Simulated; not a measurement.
# F6MoNa, PBEsol with spin-orbit coupling: a self-consistent calculation at fixed positions

Program: an electronic-structure code (development build), plane waves with its own PAW datasets. The cell matches entry 1535938 of the Crystallography Open Database, at 0.971 times its volume per atom.

## Input

Lengths are in Å, energies in eV and positions fractional. Keys for the starting density, mixing and convergence are left out.

```yaml
crystal:
  lattice:
    - [0.0, 4.056907, 4.056907]
    - [4.056907, 0.0, 4.056907]
    - [4.056907, 4.056907, 0.0]
  atoms:
    - { symbol: F, position: [0.788, 0.212, 0.212] }
    - { symbol: F, position: [0.212, 0.788, 0.212] }
    - { symbol: F, position: [0.212, 0.788, 0.788] }
    - { symbol: F, position: [0.788, 0.212, 0.788] }
    - { symbol: F, position: [0.212, 0.212, 0.788] }
    - { symbol: F, position: [0.788, 0.788, 0.212] }
    - { symbol: Mo, position: [0.0, 0.0, 0.0] }
    - { symbol: Na, position: [0.5, 0.5, 0.5] }
kpoints:
  mp_grid: { grid: [4, 4, 4], shift: [0.0, 0.0, 0.0] }
magnetization:
  noncollinear: true
  spin_orbit: true
scf:
  occupations: { method: fermi_dirac, width: 0.0493 }
hamiltonian:
  pseudopotentials: { kind: paw_fr }
  xc: pbesol
basis:
  ecutwfc: 420
```

## Result

- Free energy: -11178.0531 eV per cell, -1397.2566 eV per atom (its zero depends on the PAW datasets)
- Energy extrapolated to zero smearing: -11178.0056 eV per cell
- Valence electrons: 65
- k-points at the start of the run: 8
- Spin: spinor wavefunctions, with every site's spin moment under 0.01 μB

Electrons near each atom are the smooth valence density's integral over a sphere (radii in Å: F 0.96, Mo 1.40, Na 1.40). The spheres may overlap, only waves up to 11 Å⁻¹ are summed, and the values aren't ionic charges.

| Atom | Electrons |
|---|---|
| F 1 | 6.87 |
| F 2 | 6.87 |
| F 3 | 6.87 |
| F 4 | 6.87 |
| F 5 | 6.87 |
| F 6 | 6.87 |
| Mo 7 | 16.66 |
| Na 8 | 8.31 |

Long-wave Fourier components of the smooth valence density, as its integral over the cell times exp(-iG·r), in electrons:

| h k l | d, Å | Re | Im |
|---|---|---|---|
| 0 0 1 | 4.684 | 11.7 | 0.00 |
| 0 1 0 | 4.684 | 11.7 | 0.00 |
| 1 0 0 | 4.684 | 11.7 | 0.00 |
| 1 1 1 | 4.684 | 11.7 | 0.00 |
| 0 1 1 | 4.057 | 30.5 | 0.00 |
| 1 0 1 | 4.057 | 30.5 | 0.00 |
| 1 1 0 | 4.057 | 30.5 | 0.00 |
| 0 1 -1 | 2.869 | 5.46 | 0.00 |
| 1 0 -1 | 2.869 | 5.46 | 0.00 |
| 1 1 2 | 2.869 | 5.46 | 0.00 |
| 1 2 1 | 2.869 | 5.46 | 0.00 |
| 1 -1 0 | 2.869 | 5.46 | 0.00 |
| 2 1 1 | 2.869 | 5.46 | 0.00 |
| 0 1 2 | 2.446 | -1.81 | 0.00 |

A later search on this cell and these settings reached a lower state, so the state above isn't the ground state.
